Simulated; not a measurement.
# O10RbNb3Sr2, revPBE: a self-consistent calculation at fixed positions

Program: an electronic-structure code (development build), plane waves with its own PAW datasets. The cell is a slab in vacuum. It was generated, and needn't be a real material.

## Input

Lengths are in Å, energies in eV and positions fractional. Keys for the starting density, mixing and convergence are left out.

```yaml
crystal:
  lattice:
    - [15.34183, 0.0, 0.0]
    - [-0.002423, -3.912901, 0.0]
    - [0.0, 0.0, 15.190711]
  atoms:
    - { symbol: O, position: [0.26722, 0.496718, 0.189597] }
    - { symbol: O, position: [0.268758, 0.98579, 0.069189] }
    - { symbol: O, position: [0.73014, 0.542842, 0.193167] }
    - { symbol: O, position: [0.733226, 0.014029, 0.062518] }
    - { symbol: O, position: [0.407088, 0.016419, 0.188458] }
    - { symbol: O, position: [0.595643, 0.026636, 0.197399] }
    - { symbol: Rb, position: [0.49407, 0.494358, 0.066222] }
    - { symbol: O, position: [0.001203, 0.487841, 0.189647] }
    - { symbol: O, position: [0.996199, 0.006214, 0.058329] }
    - { symbol: Nb, position: [0.997096, 0.024916, 0.1993] }
    - { symbol: Nb, position: [0.28212, 0.971078, 0.191204] }
    - { symbol: Nb, position: [0.713135, 0.026408, 0.192307] }
    - { symbol: Sr, position: [0.146478, 0.499193, 0.060908] }
    - { symbol: Sr, position: [0.849696, 0.520624, 0.068101] }
    - { symbol: O, position: [0.122266, 0.019976, 0.19607] }
    - { symbol: O, position: [0.875983, 0.976018, 0.18628] }
kpoints:
  mp_grid: { grid: [2, 5, 1], shift: [0.5, 0.0, 0.0] }
magnetization:
  spin_polarized: false
scf:
  occupations: { method: fermi_dirac, width: 0.1031 }
  lower_state_search: "off"
hamiltonian:
  pseudopotentials: { kind: paw }
  xc: revpbe
basis:
  ecutwfc: 420
```

## Result

- Free energy: -29740.9375 eV per cell, -1858.8086 eV per atom (its zero depends on the PAW datasets)
- Energy extrapolated to zero smearing: -29740.9374 eV per cell
- Valence electrons: 128
- k-points at the start of the run: 5
- Spin: not polarised

Electrons near each atom are the smooth valence density's integral over a sphere (radii in Å: O 0.95, Rb 1.40, Nb 1.40, Sr 1.40). The spheres may overlap, only waves up to 11 Å⁻¹ are summed, and the values aren't ionic charges.

| Atom | Electrons |
|---|---|
| O 1 | 5.78 |
| O 2 | 5.67 |
| O 3 | 5.77 |
| O 4 | 5.60 |
| O 5 | 5.57 |
| O 6 | 5.64 |
| Rb 7 | 7.43 |
| O 8 | 5.81 |
| O 9 | 5.53 |
| Nb 10 | 12.17 |
| Nb 11 | 12.01 |
| Nb 12 | 12.01 |
| Sr 13 | 7.95 |
| Sr 14 | 8.00 |
| O 15 | 5.68 |
| O 16 | 5.72 |

Long-wave Fourier components of the smooth valence density, as its integral over the cell times exp(-iG·r), in electrons:

| h k l | d, Å | Re | Im |
|---|---|---|---|
| 1 0 0 | 15.342 | 17.7 | 0.22 |
| 0 0 1 | 15.191 | 69.9 | -92.7 |
| 1 0 1 | 10.794 | 10.4 | -12.0 |
| 1 0 -1 | 10.794 | 9.90 | 11.9 |
| 2 0 0 | 7.671 | -12.8 | 0.37 |
| 0 0 2 | 7.595 | -27.3 | -80.4 |
| 2 0 1 | 6.847 | -6.68 | 11.3 |
| 2 0 -1 | 6.847 | -6.60 | -8.99 |
| 1 0 2 | 6.807 | -2.12 | -10.7 |
| 1 0 -2 | 6.807 | -2.01 | 10.1 |
| 2 0 2 | 5.397 | 6.05 | 10.7 |
| 2 0 -2 | 5.397 | 2.41 | -8.00 |
| 3 0 0 | 5.114 | 15.1 | -0.14 |
| 0 0 3 | 5.064 | -47.2 | -3.31 |

This state isn't known to be the ground state.
